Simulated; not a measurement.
# P8Sr2, revPBE: a self-consistent calculation at fixed positions

Program: an electronic-structure code (development build), plane waves with its own PAW datasets. The cell is a crystal's, with a point defect. It was generated, and needn't be a real material.

## Input

Lengths are in Å, energies in eV and positions fractional. Keys for the starting density, mixing and convergence are left out.

```yaml
crystal:
  lattice:
    - [5.63932, 0.122572, 0.001189]
    - [2.691506, -6.090969, -0.022494]
    - [2.24461, 0.025747, -6.048153]
  atoms:
    - { symbol: P, position: [0.500329, 0.581592, 0.826931] }
    - { symbol: P, position: [0.900427, 0.559852, 0.672963] }
    - { symbol: P, position: [0.513623, 0.406866, 0.154859] }
    - { symbol: Sr, position: [0.067062, 0.435296, 0.293516] }
    - { symbol: Sr, position: [0.070539, 0.87821, 0.748306] }
    - { symbol: P, position: [0.891684, 0.131478, 0.263476] }
    - { symbol: P, position: [0.410291, 0.816718, 0.364196] }
    - { symbol: P, position: [0.801746, 0.81805, 0.193259] }
    - { symbol: P, position: [0.667632, 0.177215, 0.665806] }
    - { symbol: P, position: [0.233592, 0.196065, 0.823913] }
kpoints:
  mp_grid: { grid: [4, 3, 3], shift: [0.5, 0.5, 0.5] }
magnetization:
  spin_polarized: false
scf:
  occupations: { method: cold, width: 0.1668 }
  lower_state_search: "off"
hamiltonian:
  pseudopotentials: { kind: paw }
  xc: revpbe
total_charge: -2
basis:
  ecutwfc: 420
```

## Result

- Free energy: -13140.4024 eV per cell, -1314.0402 eV per atom (its zero depends on the PAW datasets)
- Energy extrapolated to zero smearing: -13140.4040 eV per cell
- Valence electrons: 62
- k-points at the start of the run: 18
- Spin: not polarised

Electrons near each atom are the smooth valence density's integral over a sphere (radii in Å: P 1.39, Sr 1.40). The spheres may overlap, only waves up to 11 Å⁻¹ are summed, and the values aren't ionic charges.

| Atom | Electrons |
|---|---|
| P 1 | 4.82 |
| P 2 | 4.88 |
| P 3 | 4.79 |
| Sr 4 | 8.74 |
| Sr 5 | 8.57 |
| P 6 | 4.52 |
| P 7 | 4.67 |
| P 8 | 4.86 |
| P 9 | 4.63 |
| P 10 | 4.48 |

Long-wave Fourier components of the smooth valence density, as its integral over the cell times exp(-iG·r), in electrons:

| h k l | d, Å | Re | Im |
|---|---|---|---|
| 0 1 0 | 6.148 | -3.01 | 0.71 |
| 0 0 1 | 6.048 | -1.83 | 0.38 |
| 1 0 0 | 4.931 | 8.51 | -0.61 |
| 1 1 0 | 4.781 | 2.26 | 1.31 |
| 1 0 1 | 4.618 | -0.63 | -0.86 |
| 1 1 1 | 4.512 | 1.94 | 9.58 |
| 0 1 1 | 4.328 | -3.87 | 5.03 |
| 0 1 -1 | 4.295 | 2.88 | -6.60 |
| 1 0 -1 | 3.333 | -4.29 | -0.45 |
| 1 -1 0 | 3.307 | 1.17 | -0.34 |
| 1 1 -1 | 3.278 | 2.30 | -5.59 |
| 1 -1 1 | 3.201 | 18.4 | 2.13 |
| 1 2 0 | 3.174 | 8.71 | 4.05 |
| 1 2 1 | 3.097 | -15.2 | -0.46 |

This state isn't known to be the ground state.
